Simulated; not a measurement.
# Ge8Sc6, r2SCAN: a self-consistent calculation at fixed positions

Program: an electronic-structure code (development build), plane waves with its own PAW datasets. The cell is a known structure type with other elements put in, then strained and with its atoms displaced. It was generated, and needn't be a real material.

## Input

Lengths are in Å, energies in eV and positions fractional. Keys for the starting density, mixing and convergence are left out.

```yaml
crystal:
  lattice:
    - [-3.826311, 3.951692, 3.918629]
    - [3.86545, -3.857688, 3.863763]
    - [3.93127, 3.962646, -3.824624]
  atoms:
    - { symbol: Ge, position: [0.174586, 0.195088, 0.177281] }
    - { symbol: Ge, position: [0.816673, 0.498357, 0.982242] }
    - { symbol: Ge, position: [0.483197, 0.983484, 0.315683] }
    - { symbol: Ge, position: [0.984719, 0.835772, 0.494829] }
    - { symbol: Ge, position: [0.343014, 0.511059, 0.995049] }
    - { symbol: Ge, position: [0.680823, 0.661261, 0.684015] }
    - { symbol: Ge, position: [0.997116, 0.352835, 0.482108] }
    - { symbol: Ge, position: [0.523231, 0.997253, 0.857754] }
    - { symbol: Sc, position: [0.21985, 0.616689, 0.382223] }
    - { symbol: Sc, position: [0.35939, 0.229056, 0.60583] }
    - { symbol: Sc, position: [0.723652, 0.871305, 0.13343] }
    - { symbol: Sc, position: [0.111647, 0.741507, 0.863644] }
    - { symbol: Sc, position: [0.627517, 0.361051, 0.255714] }
    - { symbol: Sc, position: [0.891364, 0.133015, 0.762712] }
kpoints:
  mp_grid: { grid: [3, 3, 3], shift: [0.5, 0.5, 0.5] }
magnetization:
  spin_polarized: false
scf:
  occupations: { method: fermi_dirac, width: 0.0366 }
  lower_state_search: "off"
hamiltonian:
  pseudopotentials: { kind: paw }
  xc: r2scan
basis:
  ecutwfc: 500
```

## Result

- Free energy: -47271.4496 eV per cell, -3376.5321 eV per atom (its zero depends on the PAW datasets)
- Energy extrapolated to zero smearing: -47271.4314 eV per cell
- Valence electrons: 178
- k-points at the start of the run: 14
- Spin: not polarised

Electrons near each atom are the smooth valence density's integral over a sphere (radii in Å: Ge 1.40, Sc 1.40). The spheres may overlap, only waves up to 11 Å⁻¹ are summed, and the values aren't ionic charges.

| Atom | Electrons |
|---|---|
| Ge 1 | 13.17 |
| Ge 2 | 13.18 |
| Ge 3 | 13.21 |
| Ge 4 | 13.24 |
| Ge 5 | 13.17 |
| Ge 6 | 13.17 |
| Ge 7 | 13.37 |
| Ge 8 | 13.20 |
| Sc 9 | 9.87 |
| Sc 10 | 9.74 |
| Sc 11 | 9.99 |
| Sc 12 | 9.83 |
| Sc 13 | 9.87 |
| Sc 14 | 9.76 |

Long-wave Fourier components of the smooth valence density, as its integral over the cell times exp(-iG·r), in electrons:

| h k l | d, Å | Re | Im |
|---|---|---|---|
| 0 0 1 | 5.627 | 1.80 | -1.97 |
| 1 0 0 | 5.614 | 0.96 | 2.51 |
| 0 1 0 | 5.533 | -2.97 | 0.85 |
| 0 1 -1 | 5.482 | 4.74 | 3.17 |
| 1 0 -1 | 5.480 | -3.63 | 0.83 |
| 1 -1 0 | 5.480 | -1.70 | 0.91 |
| 1 -1 1 | 3.955 | 1.99 | 7.85 |
| 1 -1 -1 | 3.897 | -3.49 | 1.38 |
| 1 1 -1 | 3.890 | 1.47 | -6.10 |
| 1 0 1 | 3.273 | -26.3 | 7.63 |
| 0 1 1 | 3.241 | -17.6 | 0.14 |
| 1 1 0 | 3.236 | -22.3 | 0.98 |
| 0 1 -2 | 3.210 | -16.4 | 3.85 |
| 2 -1 0 | 3.204 | 18.8 | 0.50 |

This state isn't known to be the ground state.
